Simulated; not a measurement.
# Cd8Ge8Au8, r2SCAN: a self-consistent calculation at fixed positions

Program: an electronic-structure code (development build), plane waves with its own PAW datasets. The cell is disordered. It was generated, and needn't be a real material.

## Input

Lengths are in Å, energies in eV and positions fractional. Keys for the starting density, mixing and convergence are left out.

```yaml
crystal:
  lattice:
    - [6.73016, 1.413655, -1.283005]
    - [-0.014349, 8.425479, -1.108753]
    - [0.67616, 0.30575, 8.078814]
  atoms:
    - { symbol: Cd, position: [0.493654, 0.350768, 0.466731] }
    - { symbol: Cd, position: [0.321605, 0.856977, 0.825541] }
    - { symbol: Cd, position: [0.474455, 0.847419, 0.158306] }
    - { symbol: Cd, position: [0.327452, 0.534875, 0.7308] }
    - { symbol: Cd, position: [0.857239, 0.42255, 0.490972] }
    - { symbol: Cd, position: [0.29365, 0.149154, 0.291469] }
    - { symbol: Cd, position: [0.692591, 0.62857, 0.762407] }
    - { symbol: Cd, position: [0.6337, 0.223824, 0.117678] }
    - { symbol: Ge, position: [0.102951, 0.089457, 0.006838] }
    - { symbol: Ge, position: [0.115545, 0.945099, 0.418061] }
    - { symbol: Ge, position: [0.030205, 0.294071, 0.791586] }
    - { symbol: Ge, position: [0.048782, 0.567614, 0.92283] }
    - { symbol: Ge, position: [0.283588, 0.426192, 0.145839] }
    - { symbol: Ge, position: [0.79365, 0.626087, 0.122396] }
    - { symbol: Ge, position: [0.379888, 0.160521, 0.858372] }
    - { symbol: Ge, position: [0.961191, 0.343062, 0.177055] }
    - { symbol: Au, position: [0.789675, 0.814899, 0.418736] }
    - { symbol: Au, position: [0.459388, 0.986042, 0.571758] }
    - { symbol: Au, position: [0.474226, 0.676896, 0.433327] }
    - { symbol: Au, position: [0.940119, 0.008886, 0.710668] }
    - { symbol: Au, position: [0.661044, 0.293896, 0.789661] }
    - { symbol: Au, position: [0.692756, 0.932889, 0.920104] }
    - { symbol: Au, position: [0.031113, 0.829633, 0.115739] }
    - { symbol: Au, position: [0.130643, 0.580087, 0.415261] }
kpoints:
  mp_grid: { grid: [3, 2, 3], shift: [0.0, 0.0, 0.0] }
magnetization:
  spin_polarized: false
scf:
  occupations: { method: fermi_dirac }
  lower_state_search: "off"
hamiltonian:
  pseudopotentials: { kind: paw }
  xc: r2scan
basis:
  ecutwfc: 500
```

## Result

- Free energy: -205869.4593 eV per cell, -8577.8941 eV per atom (its zero depends on the PAW datasets)
- Energy extrapolated to zero smearing: -205869.3197 eV per cell
- Valence electrons: 424
- k-points at the start of the run: 10
- Spin: not polarised

Electrons near each atom are the smooth valence density's integral over a sphere (radii in Å: Cd 1.40, Ge 1.40, Au 1.40). The spheres may overlap, only waves up to 11 Å⁻¹ are summed, and the values aren't ionic charges.

| Atom | Electrons |
|---|---|
| Cd 1 | 18.90 |
| Cd 2 | 18.93 |
| Cd 3 | 18.86 |
| Cd 4 | 18.90 |
| Cd 5 | 18.82 |
| Cd 6 | 19.03 |
| Cd 7 | 18.83 |
| Cd 8 | 18.83 |
| Ge 9 | 13.23 |
| Ge 10 | 12.83 |
| Ge 11 | 13.13 |
| Ge 12 | 13.24 |
| Ge 13 | 13.00 |
| Ge 14 | 13.04 |
| Ge 15 | 13.17 |
| Ge 16 | 13.15 |
| Au 17 | 17.88 |
| Au 18 | 17.93 |
| Au 19 | 17.94 |
| Au 20 | 17.91 |
| Au 21 | 17.99 |
| Au 22 | 17.99 |
| Au 23 | 17.99 |
| Au 24 | 17.98 |

Long-wave Fourier components of the smooth valence density, as its integral over the cell times exp(-iG·r), in electrons:

| h k l | d, Å | Re | Im |
|---|---|---|---|
| 0 1 0 | 8.262 | 3.14 | 8.72 |
| 0 0 1 | 8.054 | 4.14 | 7.15 |
| 1 0 0 | 6.800 | -16.5 | -6.66 |
| 0 1 -1 | 5.992 | 21.9 | -13.6 |
| 1 1 0 | 5.914 | -16.8 | -9.66 |
| 0 1 1 | 5.566 | 32.1 | -8.85 |
| 1 0 -1 | 5.404 | 33.7 | 15.7 |
| 1 1 -1 | 5.064 | -20.9 | -20.6 |
| 1 0 1 | 5.011 | 4.14 | -7.67 |
| 1 -1 0 | 4.770 | -6.37 | -14.5 |
| 1 1 1 | 4.517 | -4.59 | 32.4 |
| 0 2 0 | 4.131 | 5.03 | 26.7 |
| 1 -1 -1 | 4.124 | 7.19 | 7.65 |
| 1 -1 1 | 4.084 | -29.0 | -0.54 |

This state isn't known to be the ground state.
